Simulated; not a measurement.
# O10RbNb3Sr2, r2SCAN: a self-consistent calculation at fixed positions

Program: an electronic-structure code (development build), plane waves with its own PAW datasets. The cell matches entry 1526803 of the Crystallography Open Database, at 1.050 times its volume per atom.

## Input

Lengths are in Å, energies in eV and positions fractional. Keys for the starting density, mixing and convergence are left out.

```yaml
crystal:
  lattice:
    - [3.957812, 0.0, 0.0]
    - [0.0, 3.957812, 0.0]
    - [0.0, 0.0, 15.519654]
  atoms:
    - { symbol: O, position: [0.0, 0.5, 0.265] }
    - { symbol: O, position: [0.5, 0.0, 0.265] }
    - { symbol: O, position: [0.0, 0.5, 0.735] }
    - { symbol: O, position: [0.5, 0.0, 0.735] }
    - { symbol: O, position: [0.0, 0.0, 0.4] }
    - { symbol: O, position: [0.0, 0.0, 0.6] }
    - { symbol: Rb, position: [0.5, 0.5, 0.5] }
    - { symbol: O, position: [0.0, 0.5, 0.0] }
    - { symbol: O, position: [0.5, 0.0, 0.0] }
    - { symbol: Nb, position: [0.0, 0.0, 0.0] }
    - { symbol: Nb, position: [0.0, 0.0, 0.2887] }
    - { symbol: Nb, position: [0.0, 0.0, 0.7113] }
    - { symbol: Sr, position: [0.5, 0.5, 0.1461] }
    - { symbol: Sr, position: [0.5, 0.5, 0.8539] }
    - { symbol: O, position: [0.0, 0.0, 0.129] }
    - { symbol: O, position: [0.0, 0.0, 0.871] }
kpoints:
  mp_grid: { grid: [5, 5, 2], shift: [0.0, 0.0, 0.0] }
magnetization:
  spin_polarized: false
scf:
  occupations: { method: gaussian, width: 0.1629 }
  lower_state_search: "off"
hamiltonian:
  pseudopotentials: { kind: paw }
  xc: r2scan
basis:
  ecutwfc: 500
```

## Result

- Free energy: -29787.6554 eV per cell, -1861.7285 eV per atom (its zero depends on the PAW datasets)
- Energy extrapolated to zero smearing: -29787.6554 eV per cell
- Valence electrons: 128
- k-points at the start of the run: 12
- Spin: not polarised

Electrons near each atom are the smooth valence density's integral over a sphere (radii in Å: O 0.95, Rb 1.40, Nb 1.40, Sr 1.40). The spheres may overlap, only waves up to 11 Å⁻¹ are summed, and the values aren't ionic charges.

| Atom | Electrons |
|---|---|
| O 1 | 5.79 |
| O 2 | 5.79 |
| O 3 | 5.79 |
| O 4 | 5.79 |
| O 5 | 5.78 |
| O 6 | 5.78 |
| Rb 7 | 7.43 |
| O 8 | 5.81 |
| O 9 | 5.81 |
| Nb 10 | 12.01 |
| Nb 11 | 12.22 |
| Nb 12 | 12.22 |
| Sr 13 | 7.99 |
| Sr 14 | 7.99 |
| O 15 | 5.71 |
| O 16 | 5.71 |

Long-wave Fourier components of the smooth valence density, as its integral over the cell times exp(-iG·r), in electrons:

| h k l | d, Å | Re | Im |
|---|---|---|---|
| 0 0 1 | 15.520 | 17.7 | 0.00 |
| 0 0 2 | 7.760 | -13.8 | 0.00 |
| 0 0 3 | 5.173 | 15.2 | 0.00 |
| 0 1 0 | 3.958 | 28.4 | 0.00 |
| 1 0 0 | 3.958 | 28.4 | 0.00 |
| 0 0 4 | 3.880 | 23.5 | 0.00 |
| 0 1 1 | 3.835 | 1.24 | 0.00 |
| 0 1 -1 | 3.835 | 1.24 | 0.00 |
| 1 0 1 | 3.835 | 1.24 | 0.00 |
| 1 0 -1 | 3.835 | 1.24 | 0.00 |
| 0 1 2 | 3.526 | -5.37 | 0.00 |
| 0 1 -2 | 3.526 | -5.37 | 0.00 |
| 1 0 2 | 3.526 | -5.37 | 0.00 |
| 1 0 -2 | 3.526 | -5.37 | 0.00 |

This state isn't known to be the ground state.
